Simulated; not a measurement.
# Th2Ni4, r2SCAN: a self-consistent calculation at fixed positions

Program: an electronic-structure code (development build), plane waves with its own PAW datasets. The cell is a known structure type with other elements put in, at an estimated volume. It was generated, and needn't be a real material.

## Input

Lengths are in Å, energies in eV and positions fractional. Keys for the starting density, mixing and convergence are left out.

```yaml
crystal:
  lattice:
    - [0.0, 4.006213, 4.006213]
    - [4.006213, 0.0, 4.006213]
    - [4.006213, 4.006213, 0.0]
  atoms:
    - { symbol: Th, position: [0.0, 0.0, 0.0] }
    - { symbol: Th, position: [0.25, 0.25, 0.25] }
    - { symbol: Ni, position: [0.625, 0.625, 0.625] }
    - { symbol: Ni, position: [0.125, 0.625, 0.625] }
    - { symbol: Ni, position: [0.625, 0.625, 0.125] }
    - { symbol: Ni, position: [0.625, 0.125, 0.625] }
kpoints:
  mp_grid: { grid: [4, 4, 4], shift: [0.0, 0.0, 0.0] }
magnetization:
  spin_polarized: false
scf:
  occupations: { method: gaussian, width: 0.0208 }
  lower_state_search: "off"
hamiltonian:
  pseudopotentials: { kind: paw }
  xc: r2scan
basis:
  ecutwfc: 500
```

## Result

- Free energy: -49869.2567 eV per cell, -8311.5428 eV per atom (its zero depends on the PAW datasets)
- Energy extrapolated to zero smearing: -49869.2534 eV per cell
- Valence electrons: 96
- k-points at the start of the run: 8
- Spin: not polarised

Electrons near each atom are the smooth valence density's integral over a sphere (radii in Å: Th 1.40, Ni 1.38). The spheres may overlap, only waves up to 11 Å⁻¹ are summed, and the values aren't ionic charges.

| Atom | Electrons |
|---|---|
| Th 1 | 8.41 |
| Th 2 | 8.41 |
| Ni 3 | 17.24 |
| Ni 4 | 17.24 |
| Ni 5 | 17.24 |
| Ni 6 | 17.24 |

Long-wave Fourier components of the smooth valence density, as the integral over the cell of the density times exp(-iG·r), in electrons:

| h k l | d, Å | Re | Im |
|---|---|---|---|
| 0 0 1 | 4.626 | -15.4 | 15.4 |
| 0 1 0 | 4.626 | -15.4 | 15.4 |
| 1 0 0 | 4.626 | -15.4 | 15.4 |
| 1 1 1 | 4.626 | -15.4 | -15.4 |
| 0 1 -1 | 2.833 | 6.52 | 0.00 |
| 1 0 -1 | 2.833 | 6.52 | 0.00 |
| 1 1 2 | 2.833 | 6.52 | 0.00 |
| 1 2 1 | 2.833 | 6.52 | 0.00 |
| 1 -1 0 | 2.833 | 6.52 | 0.00 |
| 2 1 1 | 2.833 | 6.52 | 0.00 |
| 0 1 2 | 2.416 | 19.2 | 19.2 |
| 0 2 1 | 2.416 | 19.2 | 19.2 |
| 1 0 2 | 2.416 | 19.2 | 19.2 |
| 1 1 -1 | 2.416 | 19.2 | -19.2 |

This state isn't known to be the ground state. Spin polarisation was switched off, and a magnetic state may lie much lower.
